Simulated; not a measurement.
# Mo2Ge2Co2, PBE: a self-consistent calculation at fixed positions

Program: an electronic-structure code (development build), plane waves with its own PAW datasets. The cell is a known structure type with other elements put in, then strained and with its atoms displaced. It was generated, and needn't be a real material.

## Input

Lengths are in Å, energies in eV and positions fractional. Keys for the starting density, mixing and convergence are left out.

```yaml
crystal:
  lattice:
    - [4.589336, 0.081114, -0.011472]
    - [0.078156, 4.481842, 0.084369]
    - [-0.019348, 0.147683, 7.667341]
  atoms:
    - { symbol: Mo, position: [0.989035, 0.015707, 0.52221] }
    - { symbol: Mo, position: [0.488182, 0.482733, 0.462538] }
    - { symbol: Ge, position: [0.016999, 0.97979, 0.0075] }
    - { symbol: Ge, position: [0.450302, 0.51062, 0.988918] }
    - { symbol: Co, position: [0.016565, 0.504223, 0.273758] }
    - { symbol: Co, position: [0.436934, 0.974463, 0.710778] }
kpoints:
  mp_grid: { grid: [4, 4, 3], shift: [0.0, 0.0, 0.5] }
magnetization:
  spin_polarized: false
scf:
  occupations: { method: fermi_dirac }
  lower_state_search: "off"
hamiltonian:
  pseudopotentials: { kind: paw }
  xc: pbe
basis:
  ecutwfc: 420
```

## Result

- Free energy: -28745.2288 eV per cell, -4790.8715 eV per atom (its zero depends on the PAW datasets)
- Energy extrapolated to zero smearing: -28745.0596 eV per cell
- Valence electrons: 90
- k-points at the start of the run: 26
- Spin: not polarised

Electrons near each atom are the smooth valence density's integral over a sphere (radii in Å: Mo 1.40, Ge 1.40, Co 1.39). The spheres may overlap, only waves up to 11 Å⁻¹ are summed, and the values aren't ionic charges.

| Atom | Electrons |
|---|---|
| Mo 1 | 12.13 |
| Mo 2 | 12.10 |
| Ge 3 | 12.42 |
| Ge 4 | 12.41 |
| Co 5 | 16.21 |
| Co 6 | 16.21 |

Long-wave Fourier components of the smooth valence density, as its integral over the cell times exp(-iG·r), in electrons:

| h k l | d, Å | Re | Im |
|---|---|---|---|
| 0 0 1 | 7.663 | -5.09 | -1.20 |
| 1 0 0 | 4.587 | 1.57 | -12.1 |
| 0 1 0 | 4.477 | -0.25 | 2.75 |
| 1 0 -1 | 3.946 | -2.36 | 21.2 |
| 0 1 1 | 3.932 | -3.44 | 33.1 |
| 1 0 1 | 3.925 | 5.14 | -27.0 |
| 0 0 2 | 3.832 | 13.3 | -0.34 |
| 0 1 -1 | 3.803 | 0.38 | -25.8 |
| 1 1 0 | 3.262 | 12.0 | -1.33 |
| 1 -1 0 | 3.149 | 9.12 | 0.39 |
| 1 1 1 | 3.027 | 16.9 | 4.32 |
| 1 1 -1 | 2.976 | 0.31 | 1.29 |
| 0 1 2 | 2.968 | 2.68 | -19.0 |
| 1 0 -2 | 2.949 | 0.46 | -0.10 |

This state isn't known to be the ground state.
